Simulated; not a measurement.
# Sc2Si2O7, PBE: a self-consistent calculation at fixed positions

Program: an electronic-structure code (development build), plane waves with its own PAW datasets. The cell is strained, with displaced atoms. It was generated, and needn't be a real material.

## Input

Lengths are in Å, energies in eV and positions fractional. Keys for the starting density, mixing and convergence are left out.

```yaml
crystal:
  lattice:
    - [3.272934, 4.295172, -0.059427]
    - [3.318603, -4.330089, 0.067201]
    - [1.076446, 0.062395, -4.639507]
  atoms:
    - { symbol: Sc, position: [0.312915, 0.732636, 0.453828] }
    - { symbol: Sc, position: [0.678252, 0.304941, 0.503216] }
    - { symbol: Si, position: [0.237495, 0.228891, 0.100528] }
    - { symbol: Si, position: [0.758786, 0.751775, 0.935603] }
    - { symbol: O, position: [0.060752, 0.005477, 0.981579] }
    - { symbol: O, position: [0.392547, 0.415593, 0.753267] }
    - { symbol: O, position: [0.595199, 0.584236, 0.248154] }
    - { symbol: O, position: [0.444766, 0.105751, 0.229237] }
    - { symbol: O, position: [0.882181, 0.562024, 0.670275] }
    - { symbol: O, position: [0.590828, 0.903385, 0.736847] }
    - { symbol: O, position: [0.105499, 0.433987, 0.275882] }
kpoints:
  mp_grid: { grid: [4, 4, 4], shift: [0.0, 0.0, 0.0] }
magnetization:
  spin_polarized: false
scf:
  occupations: { method: fermi_dirac }
  lower_state_search: "off"
hamiltonian:
  pseudopotentials: { kind: paw }
  xc: pbe
basis:
  ecutwfc: 420
```

## Result

- Free energy: -9528.9132 eV per cell, -866.2648 eV per atom (its zero depends on the PAW datasets)
- Energy extrapolated to zero smearing: -9528.9132 eV per cell
- Valence electrons: 72
- k-points at the start of the run: 36
- Spin: not polarised

Electrons near each atom are the smooth valence density's integral over a sphere (radii in Å: Sc 1.40, Si 1.40, O 0.95). The spheres may overlap, only waves up to 11 Å⁻¹ are summed, and the values aren't ionic charges.

| Atom | Electrons |
|---|---|
| Sc 1 | 9.78 |
| Sc 2 | 10.22 |
| Si 3 | 6.76 |
| Si 4 | 5.25 |
| O 5 | 5.87 |
| O 6 | 5.77 |
| O 7 | 5.89 |
| O 8 | 5.89 |
| O 9 | 5.75 |
| O 10 | 5.77 |
| O 11 | 5.79 |

Long-wave Fourier components of the smooth valence density, as its integral over the cell times exp(-iG·r), in electrons:

| h k l | d, Å | Re | Im |
|---|---|---|---|
| 0 1 0 | 5.193 | -8.99 | -0.22 |
| 1 0 0 | 5.109 | -12.0 | -1.20 |
| 0 0 1 | 4.639 | -10.2 | -2.39 |
| 1 -1 0 | 4.311 | -2.81 | -3.09 |
| 1 0 1 | 3.829 | 0.07 | -2.34 |
| 0 1 1 | 3.782 | 7.85 | -0.09 |
| 1 1 0 | 3.211 | 0.41 | -2.26 |
| 0 1 -1 | 3.208 | 13.8 | -2.50 |
| 1 -1 1 | 3.205 | 17.2 | 3.46 |
| 1 0 -1 | 3.141 | 13.8 | -4.49 |
| 1 -1 -1 | 3.113 | 17.6 | -2.43 |
| 1 1 1 | 2.972 | -11.3 | -1.05 |
| 1 -2 0 | 2.640 | 6.72 | 0.55 |
| 2 -1 0 | 2.607 | 8.77 | -1.31 |

This state isn't known to be the ground state.
